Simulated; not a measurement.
# Sc2Fe2O6, PBE: a self-consistent calculation at fixed positions

Program: an electronic-structure code (development build), plane waves with its own PAW datasets. The cell is strained, with displaced atoms. It was generated, and needn't be a real material.

## Input

Lengths are in Å, energies in eV and positions fractional. Keys for the starting density, mixing and convergence are left out.

```yaml
crystal:
  lattice:
    - [2.628724, 4.593756, 0.002495]
    - [-2.653833, 4.608252, -0.010531]
    - [0.020014, -3.07148, 4.732414]
  atoms:
    - { symbol: Sc, position: [0.227754, 0.226554, 0.646486] }
    - { symbol: Sc, position: [0.70305, 0.741658, 0.127421] }
    - { symbol: Fe, position: [0.944689, 0.019785, 0.94212] }
    - { symbol: Fe, position: [0.485639, 0.468282, 0.464408] }
    - { symbol: O, position: [0.132325, 0.38616, 0.344983] }
    - { symbol: O, position: [0.818198, 0.084915, 0.328479] }
    - { symbol: O, position: [0.386673, 0.80072, 0.352649] }
    - { symbol: O, position: [0.307168, 0.858961, 0.807462] }
    - { symbol: O, position: [0.860509, 0.595773, 0.810636] }
    - { symbol: O, position: [0.601947, 0.302606, 0.834957] }
kpoints:
  mp_grid: { grid: [4, 4, 4], shift: [0.0, 0.0, 0.5] }
magnetization:
  spin_polarized: false
scf:
  occupations: { method: fermi_dirac }
  lower_state_search: "off"
hamiltonian:
  pseudopotentials: { kind: paw }
  xc: pbe
basis:
  ecutwfc: 420
```

## Result

- Free energy: -16641.0117 eV per cell, -1664.1012 eV per atom (its zero depends on the PAW datasets)
- Energy extrapolated to zero smearing: -16640.8361 eV per cell
- Valence electrons: 90
- k-points at the start of the run: 32
- Spin: not polarised

Electrons near each atom are the smooth valence density's integral over a sphere (radii in Å: Sc 1.40, Fe 1.40, O 0.95). The spheres may overlap, only waves up to 11 Å⁻¹ are summed, and the values aren't ionic charges.

| Atom | Electrons |
|---|---|
| Sc 1 | 10.18 |
| Sc 2 | 10.24 |
| Fe 3 | 15.91 |
| Fe 4 | 16.04 |
| O 5 | 5.67 |
| O 6 | 5.69 |
| O 7 | 5.61 |
| O 8 | 5.63 |
| O 9 | 5.66 |
| O 10 | 5.79 |

Long-wave Fourier components of the smooth valence density, as the integral over the cell of the density times exp(-iG·r), in electrons:

| h k l | d, Å | Re | Im |
|---|---|---|---|
| 0 0 1 | 4.730 | -1.99 | 3.64 |
| 1 1 -1 | 4.379 | -1.93 | -2.40 |
| 0 1 0 | 4.362 | 0.45 | -3.17 |
| 1 0 0 | 4.355 | -2.89 | 2.78 |
| 0 1 -1 | 3.864 | 12.9 | 6.80 |
| 1 1 0 | 3.857 | 13.2 | -2.39 |
| 1 0 -1 | 3.836 | 13.4 | 12.2 |
| 1 1 -2 | 2.812 | 22.0 | -17.9 |
| 1 0 1 | 2.807 | 20.9 | 19.6 |
| 0 1 1 | 2.800 | 24.0 | 12.3 |
| 1 2 -1 | 2.659 | 20.6 | -6.34 |
| 2 1 -1 | 2.646 | 19.7 | -1.31 |
| 1 -1 0 | 2.641 | 21.4 | 5.95 |
| 0 1 -2 | 2.420 | -3.69 | -3.89 |

This state isn't known to be the ground state. Spin polarisation was switched off, and a magnetic state may lie much lower.
